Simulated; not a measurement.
# As6Sb2O6, r2SCAN: a self-consistent calculation at fixed positions

Program: an electronic-structure code (development build), plane waves with its own PAW datasets. The cell is a known structure type with other elements put in, then strained and with its atoms displaced. It was generated, and needn't be a real material.

## Input

Lengths are in Å, energies in eV and positions fractional. Keys for the starting density, mixing and convergence are left out.

```yaml
crystal:
  lattice:
    - [0.079464, 3.685195, 0.057946]
    - [5.893489, -1.708498, -0.198002]
    - [-0.596416, 1.668277, -9.840641]
  atoms:
    - { symbol: As, position: [0.09406, 0.749269, 0.566151] }
    - { symbol: As, position: [0.841693, 0.170083, 0.443444] }
    - { symbol: As, position: [0.287662, 0.899068, 0.188748] }
    - { symbol: As, position: [0.707095, 0.098873, 0.782502] }
    - { symbol: As, position: [0.848791, 0.656879, 0.9154] }
    - { symbol: As, position: [0.134951, 0.383066, 0.106316] }
    - { symbol: Sb, position: [0.409508, 0.424645, 0.679898] }
    - { symbol: Sb, position: [0.624045, 0.539158, 0.32946] }
    - { symbol: O, position: [0.319386, 0.033367, 0.408263] }
    - { symbol: O, position: [0.660729, 0.960887, 0.583705] }
    - { symbol: O, position: [0.333209, 0.668566, 0.011595] }
    - { symbol: O, position: [0.6716, 0.321303, 0.995946] }
    - { symbol: O, position: [0.915323, 0.054159, 0.190182] }
    - { symbol: O, position: [0.122641, 0.968939, 0.8076] }
kpoints:
  mp_grid: { grid: [5, 3, 2], shift: [0.5, 0.0, 0.0] }
magnetization:
  spin_polarized: false
scf:
  occupations: { method: cold, width: 0.1106 }
  lower_state_search: "off"
hamiltonian:
  pseudopotentials: { kind: paw }
  xc: r2scan
basis:
  ecutwfc: 500
```

## Result

- Free energy: -45583.0986 eV per cell, -3255.9356 eV per atom (its zero depends on the PAW datasets)
- Energy extrapolated to zero smearing: -45583.0991 eV per cell
- Valence electrons: 156
- k-points at the start of the run: 16
- Spin: not polarised

Electrons near each atom are the smooth valence density's integral over a sphere (radii in Å: As 1.40, Sb 1.40, O 0.95). The spheres may overlap, only waves up to 11 Å⁻¹ are summed, and the values aren't ionic charges.

| Atom | Electrons |
|---|---|
| As 1 | 13.71 |
| As 2 | 14.19 |
| As 3 | 14.02 |
| As 4 | 14.03 |
| As 5 | 13.91 |
| As 6 | 14.05 |
| Sb 7 | 13.11 |
| Sb 8 | 13.05 |
| O 9 | 5.66 |
| O 10 | 5.70 |
| O 11 | 5.72 |
| O 12 | 5.57 |
| O 13 | 5.67 |
| O 14 | 5.65 |

Long-wave Fourier components of the smooth valence density, as its integral over the cell times exp(-iG·r), in electrons:

| h k l | d, Å | Re | Im |
|---|---|---|---|
| 0 0 1 | 9.880 | -1.55 | -0.20 |
| 0 1 0 | 5.928 | 3.07 | 0.42 |
| 0 1 -1 | 5.163 | -11.8 | 1.36 |
| 0 1 1 | 5.007 | -14.2 | 4.11 |
| 0 0 2 | 4.940 | -0.23 | -5.56 |
| 0 1 -2 | 3.862 | -13.3 | 3.47 |
| 0 1 2 | 3.732 | -9.77 | 8.95 |
| 1 0 0 | 3.528 | 5.92 | 4.15 |
| 1 0 1 | 3.477 | -7.69 | -6.81 |
| 1 -1 0 | 3.434 | -7.59 | -3.23 |
| 1 -1 1 | 3.409 | 2.91 | 1.74 |
| 0 0 3 | 3.293 | -8.37 | -5.01 |
| 1 0 -1 | 3.188 | 16.2 | -2.39 |
| 1 -1 -1 | 3.100 | -3.20 | -1.58 |

This state isn't known to be the ground state.
